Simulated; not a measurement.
# Th2Ag4, r2SCAN: a self-consistent calculation at fixed positions

Program: an electronic-structure code (development build), plane waves with its own PAW datasets. The cell is a known structure type with other elements put in, at an estimated volume. It was generated, and needn't be a real material.

## Input

Lengths are in Å, energies in eV and positions fractional. Keys for the starting density, mixing and convergence are left out.

```yaml
crystal:
  lattice:
    - [2.31792, 4.01475, 0.0]
    - [-2.31792, 4.01475, 0.0]
    - [0.0, 0.0, 7.150844]
  atoms:
    - { symbol: Th, position: [0.0, 0.0, 0.25] }
    - { symbol: Th, position: [0.0, 0.0, 0.75] }
    - { symbol: Ag, position: [0.3333, 0.3334, 0.46] }
    - { symbol: Ag, position: [0.6666, 0.6667, 0.96] }
    - { symbol: Ag, position: [0.3333, 0.3334, 0.04] }
    - { symbol: Ag, position: [0.6667, 0.6667, 0.54] }
kpoints:
  mp_grid: { grid: [5, 5, 3], shift: [0.0, 0.0, 0.0] }
magnetization:
  spin_polarized: false
scf:
  occupations: { method: fermi_dirac }
  lower_state_search: "off"
hamiltonian:
  pseudopotentials: { kind: paw }
  xc: r2scan
basis:
  ecutwfc: 500
```

## Result

- Free energy: -56905.3415 eV per cell, -9484.2236 eV per atom (its zero depends on the PAW datasets)
- Energy extrapolated to zero smearing: -56905.2516 eV per cell
- Valence electrons: 100
- k-points at the start of the run: 24
- Spin: not polarised

Electrons near each atom are the smooth valence density's integral over a sphere (radii in Å: Th 1.40, Ag 1.40). The spheres may overlap, only waves up to 11 Å⁻¹ are summed, and the values aren't ionic charges.

| Atom | Electrons |
|---|---|
| Th 1 | 8.51 |
| Th 2 | 8.51 |
| Ag 3 | 18.30 |
| Ag 4 | 18.30 |
| Ag 5 | 18.30 |
| Ag 6 | 18.30 |

Long-wave Fourier components of the smooth valence density, as the integral over the cell of the density times exp(-iG·r), in electrons:

| h k l | d, Å | Re | Im |
|---|---|---|---|
| 0 1 0 | 4.015 | -17.8 | 0.01 |
| 1 0 0 | 4.015 | -17.8 | 0.00 |
| 1 1 0 | 4.015 | -17.8 | 0.00 |
| 0 0 2 | 3.575 | 39.3 | 0.00 |
| 0 1 1 | 3.501 | -12.1 | 0.00 |
| 0 1 -1 | 3.501 | 12.1 | 0.00 |
| 1 0 1 | 3.501 | -12.1 | -0.01 |
| 1 0 -1 | 3.501 | 12.1 | 0.00 |
| 1 1 1 | 3.501 | 12.1 | -0.01 |
| 1 1 -1 | 3.501 | -12.1 | 0.00 |
| 0 1 2 | 2.670 | -25.8 | 0.01 |
| 0 1 -2 | 2.670 | -25.8 | 0.01 |
| 1 0 2 | 2.670 | -25.8 | -0.01 |
| 1 0 -2 | 2.670 | -25.8 | 0.00 |

This state isn't known to be the ground state.
